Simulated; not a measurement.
# Co2N4C2, r2SCAN: a self-consistent calculation at fixed positions

Program: an electronic-structure code (development build), plane waves with its own PAW datasets. The cell is strained, with displaced atoms. It was generated, and needn't be a real material.

## Input

Lengths are in Å, energies in eV and positions fractional. Keys for the starting density, mixing and convergence are left out.

```yaml
crystal:
  lattice:
    - [1.65571, 2.92867, -0.053277]
    - [-1.542938, 2.863561, 0.00959]
    - [-0.183737, -0.073717, 9.520877]
  atoms:
    - { symbol: Co, position: [0.978688, 0.037749, 0.505322] }
    - { symbol: Co, position: [0.986257, 0.014425, 0.995185] }
    - { symbol: "N", position: [0.637768, 0.668599, 0.387923] }
    - { symbol: "N", position: [0.343606, 0.321334, 0.883185] }
    - { symbol: "N", position: [0.685082, 0.669148, 0.116946] }
    - { symbol: "N", position: [0.313135, 0.370359, 0.622591] }
    - { symbol: C, position: [0.670748, 0.694345, 0.245449] }
    - { symbol: C, position: [0.331342, 0.362785, 0.74351] }
kpoints:
  mp_grid: { grid: [6, 6, 2], shift: [0.5, 0.0, 0.5] }
magnetization:
  spin_polarized: false
scf:
  occupations: { method: gaussian, width: 0.0694 }
  lower_state_search: "off"
hamiltonian:
  pseudopotentials: { kind: paw }
  xc: r2scan
basis:
  ecutwfc: 500
```

## Result

- Free energy: -12301.4728 eV per cell, -1537.6841 eV per atom (its zero depends on the PAW datasets)
- Energy extrapolated to zero smearing: -12301.4636 eV per cell
- Valence electrons: 62
- k-points at the start of the run: 36
- Spin: not polarised

Electrons near each atom are the smooth valence density's integral over a sphere (radii in Å: Co 1.39, N 1.02, C 1.06). The spheres may overlap, only waves up to 11 Å⁻¹ are summed, and the values aren't ionic charges.

| Atom | Electrons |
|---|---|
| Co 1 | 16.43 |
| Co 2 | 16.39 |
| N 3 | 5.04 |
| N 4 | 5.13 |
| N 5 | 5.30 |
| N 6 | 5.51 |
| C 7 | 4.78 |
| C 8 | 5.18 |

Long-wave Fourier components of the smooth valence density, as the integral over the cell of the density times exp(-iG·r), in electrons:

| h k l | d, Å | Re | Im |
|---|---|---|---|
| 0 0 1 | 9.515 | -0.02 | 1.26 |
| 0 0 2 | 4.757 | 25.2 | -0.49 |
| 0 0 3 | 3.172 | 0.11 | 2.06 |
| 1 1 0 | 2.894 | 16.3 | -0.73 |
| 1 0 0 | 2.845 | 15.9 | 2.40 |
| 1 1 -1 | 2.780 | 9.87 | 0.01 |
| 1 1 1 | 2.758 | -11.4 | 2.75 |
| 1 0 -1 | 2.757 | -10.3 | -0.78 |
| 0 1 0 | 2.752 | 15.1 | -3.25 |
| 1 0 1 | 2.695 | 10.6 | 0.91 |
| 0 1 1 | 2.662 | 11.0 | 1.13 |
| 0 1 -1 | 2.625 | -9.09 | 1.57 |
| 1 1 -2 | 2.488 | 23.1 | -2.42 |
| 1 0 -2 | 2.487 | 23.2 | 3.85 |

This state isn't known to be the ground state. Spin polarisation was switched off, and a magnetic state may lie much lower.
